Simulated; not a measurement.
# Al2Au2, r2SCAN: a self-consistent calculation at fixed positions

Program: an electronic-structure code (development build), plane waves with its own PAW datasets. The cell is a known structure type with other elements put in, at an estimated volume. It was generated, and needn't be a real material.

## Input

Lengths are in Å, energies in eV and positions fractional. Keys for the starting density, mixing and convergence are left out.

```yaml
crystal:
  lattice:
    - [2.922326, 0.0, 0.0]
    - [-1.461163, 2.530822, 0.0]
    - [-1.461163, 0.843607, 8.801343]
  atoms:
    - { symbol: Al, position: [0.37457, 0.62543, 0.12371] }
    - { symbol: Al, position: [0.62543, 0.37457, 0.87629] }
    - { symbol: Au, position: [0.8782, 0.1218, 0.6346] }
    - { symbol: Au, position: [0.1218, 0.8782, 0.3654] }
kpoints:
  mp_grid: { grid: [7, 7, 2], shift: [0.0, 0.0, 0.5] }
magnetization:
  spin_polarized: false
scf:
  occupations: { method: cold, width: 0.0701 }
  lower_state_search: "off"
hamiltonian:
  pseudopotentials: { kind: paw }
  xc: r2scan
basis:
  ecutwfc: 500
```

## Result

- Free energy: -27408.5016 eV per cell, -6852.1254 eV per atom (its zero depends on the PAW datasets)
- Energy extrapolated to zero smearing: -27408.5018 eV per cell
- Valence electrons: 44
- k-points at the start of the run: 28
- Spin: not polarised

Electrons near each atom are the smooth valence density's integral over a sphere (radii in Å: Al 1.40, Au 1.40). The spheres may overlap, only waves up to 11 Å⁻¹ are summed, and the values aren't ionic charges.

| Atom | Electrons |
|---|---|
| Al 1 | 2.19 |
| Al 2 | 2.19 |
| Au 3 | 17.97 |
| Au 4 | 17.97 |

Long-wave Fourier components of the smooth valence density, as its integral over the cell times exp(-iG·r), in electrons:

| h k l | d, Å | Re | Im |
|---|---|---|---|
| 0 0 1 | 8.801 | -20.1 | 0.00 |
| 0 0 2 | 4.401 | -3.56 | 0.00 |
| 0 0 3 | 2.934 | 18.4 | 0.00 |
| 1 0 0 | 2.519 | 14.0 | 0.00 |
| 1 -1 -1 | 2.519 | 14.0 | 0.00 |
| 0 1 0 | 2.519 | 14.0 | 0.00 |
| 0 1 1 | 2.486 | 0.80 | 0.00 |
| 1 0 -1 | 2.486 | 0.80 | 0.00 |
| 1 -1 0 | 2.486 | 0.80 | 0.00 |
| 1 0 1 | 2.363 | -18.1 | 0.00 |
| 1 -1 -2 | 2.363 | -18.1 | 0.00 |
| 0 1 -1 | 2.363 | -18.1 | 0.00 |
| 1 -1 1 | 2.282 | -13.5 | 0.00 |
| 0 1 2 | 2.282 | -13.5 | 0.00 |

This state isn't known to be the ground state.
